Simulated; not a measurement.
# Bi2Ba2, a composed functional: a self-consistent calculation at fixed positions

Program: an electronic-structure code (development build), plane waves with its own PAW datasets. The cell is a known structure type with other elements put in, at an estimated volume. It was generated, and needn't be a real material.

## Input

Lengths are in Å, energies in eV and positions fractional. Keys for the starting density, mixing and convergence are left out.

```yaml
crystal:
  lattice:
    - [5.501471, 0.0, 0.0]
    - [2.750735, -6.467595, 0.0]
    - [0.0, 0.0, -4.817672]
  atoms:
    - { symbol: Bi, position: [0.425, 0.15, 0.75] }
    - { symbol: Bi, position: [0.575, 0.85, 0.25] }
    - { symbol: Ba, position: [0.132, 0.736, 0.75] }
    - { symbol: Ba, position: [0.868, 0.264, 0.25] }
kpoints:
  mp_grid: { grid: [4, 3, 4], shift: [0.0, 0.0, 0.5] }
magnetization:
  spin_polarized: false
scf:
  occupations: { method: fermi_dirac }
  lower_state_search: "off"
hamiltonian:
  pseudopotentials: { kind: paw }
  xc: { exchange: { rpbe: 0.71, pbe: 0.29 }, correlation: lyp }
basis:
  ecutwfc: 420
```

## Result

- Free energy: -36689.0972 eV per cell, -9172.2743 eV per atom (its zero depends on the PAW datasets)
- Energy extrapolated to zero smearing: -36689.0336 eV per cell
- Valence electrons: 50
- k-points at the start of the run: 14
- Spin: not polarised

Electrons near each atom are the smooth valence density's integral over a sphere (radii in Å: Bi 1.40, Ba 1.40). The spheres may overlap, only waves up to 11 Å⁻¹ are summed, and the values aren't ionic charges.

| Atom | Electrons |
|---|---|
| Bi 1 | 12.95 |
| Bi 2 | 12.95 |
| Ba 3 | 7.36 |
| Ba 4 | 7.36 |

Long-wave Fourier components of the smooth valence density, as its integral over the cell times exp(-iG·r), in electrons:

| h k l | d, Å | Re | Im |
|---|---|---|---|
| 0 1 0 | 6.468 | 13.8 | 0.00 |
| 1 1 0 | 5.063 | -12.3 | 0.00 |
| 1 0 0 | 5.063 | -12.3 | 0.00 |
| 0 1 1 | 3.864 | 6.40 | 0.00 |
| 0 1 -1 | 3.864 | -6.40 | 0.00 |
| 1 1 1 | 3.490 | -14.8 | 0.00 |
| 1 1 -1 | 3.490 | 14.8 | 0.00 |
| 1 0 1 | 3.490 | 14.8 | 0.00 |
| 1 0 -1 | 3.490 | -14.8 | 0.00 |
| 1 2 0 | 3.394 | -9.35 | 0.00 |
| 1 -1 0 | 3.394 | -9.35 | 0.00 |
| 0 2 0 | 3.234 | -13.1 | 0.00 |
| 1 2 1 | 2.774 | -17.7 | 0.00 |
| 1 2 -1 | 2.774 | 17.7 | 0.00 |

This state isn't known to be the ground state.
